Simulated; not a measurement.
# O6WBa2Ni, r2SCAN: a self-consistent calculation at fixed positions

Program: an electronic-structure code (development build), plane waves with its own PAW datasets. The cell is strained, with displaced atoms. It was generated, and needn't be a real material.

## Input

Lengths are in Å, energies in eV and positions fractional. Keys for the starting density, mixing and convergence are left out.

```yaml
crystal:
  lattice:
    - [-0.070046, 4.132251, 4.089861]
    - [3.834458, 0.012419, 4.007396]
    - [3.903295, 4.118623, -0.056418]
  atoms:
    - { symbol: O, position: [0.707799, 0.286751, 0.229401] }
    - { symbol: O, position: [0.245913, 0.744142, 0.214796] }
    - { symbol: O, position: [0.212431, 0.761746, 0.789649] }
    - { symbol: O, position: [0.794743, 0.214987, 0.773362] }
    - { symbol: O, position: [0.224203, 0.221827, 0.754648] }
    - { symbol: O, position: [0.766784, 0.784501, 0.197748] }
    - { symbol: W, position: [0.006085, 0.994284, 0.011361] }
    - { symbol: Ba, position: [0.247407, 0.226778, 0.242138] }
    - { symbol: Ba, position: [0.763699, 0.735487, 0.751361] }
    - { symbol: Ni, position: [0.508626, 0.511375, 0.484478] }
kpoints:
  mp_grid: { grid: [4, 4, 4], shift: [0.5, 0.0, 0.5] }
magnetization:
  spin_polarized: false
scf:
  occupations: { method: fermi_dirac }
  lower_state_search: "off"
hamiltonian:
  pseudopotentials: { kind: paw }
  xc: r2scan
basis:
  ecutwfc: 500
```

## Result

- Free energy: -31589.8919 eV per cell, -3158.9892 eV per atom (its zero depends on the PAW datasets)
- Energy extrapolated to zero smearing: -31589.8077 eV per cell
- Valence electrons: 88
- k-points at the start of the run: 32
- Spin: not polarised

Electrons near each atom are the smooth valence density's integral over a sphere (radii in Å: O 0.95, W 1.40, Ba 1.40, Ni 1.38). The spheres may overlap, only waves up to 11 Å⁻¹ are summed, and the values aren't ionic charges.

| Atom | Electrons |
|---|---|
| O 1 | 5.75 |
| O 2 | 5.82 |
| O 3 | 5.88 |
| O 4 | 5.81 |
| O 5 | 5.81 |
| O 6 | 5.83 |
| W 7 | 14.35 |
| Ba 8 | 7.41 |
| Ba 9 | 7.41 |
| Ni 10 | 17.43 |

Long-wave Fourier components of the smooth valence density, as its integral over the cell times exp(-iG·r), in electrons:

| h k l | d, Å | Re | Im |
|---|---|---|---|
| 1 0 0 | 4.718 | -1.94 | 0.30 |
| 0 0 1 | 4.698 | 0.82 | -1.96 |
| 1 1 1 | 4.607 | -1.28 | 0.01 |
| 0 1 0 | 4.589 | -2.98 | 1.67 |
| 1 0 1 | 4.119 | 24.2 | 4.51 |
| 1 1 0 | 4.075 | 24.6 | -1.86 |
| 0 1 1 | 3.902 | 24.2 | 3.87 |
| 2 1 1 | 2.906 | 18.3 | 0.24 |
| 0 1 -1 | 2.888 | 18.0 | -1.05 |
| 1 0 -1 | 2.869 | 18.2 | -5.26 |
| 1 -1 0 | 2.833 | 18.3 | -2.08 |
| 1 1 2 | 2.833 | 17.9 | 2.95 |
| 1 2 1 | 2.771 | 16.9 | 1.02 |
| 2 0 1 | 2.481 | -11.7 | -0.49 |

This state isn't known to be the ground state.
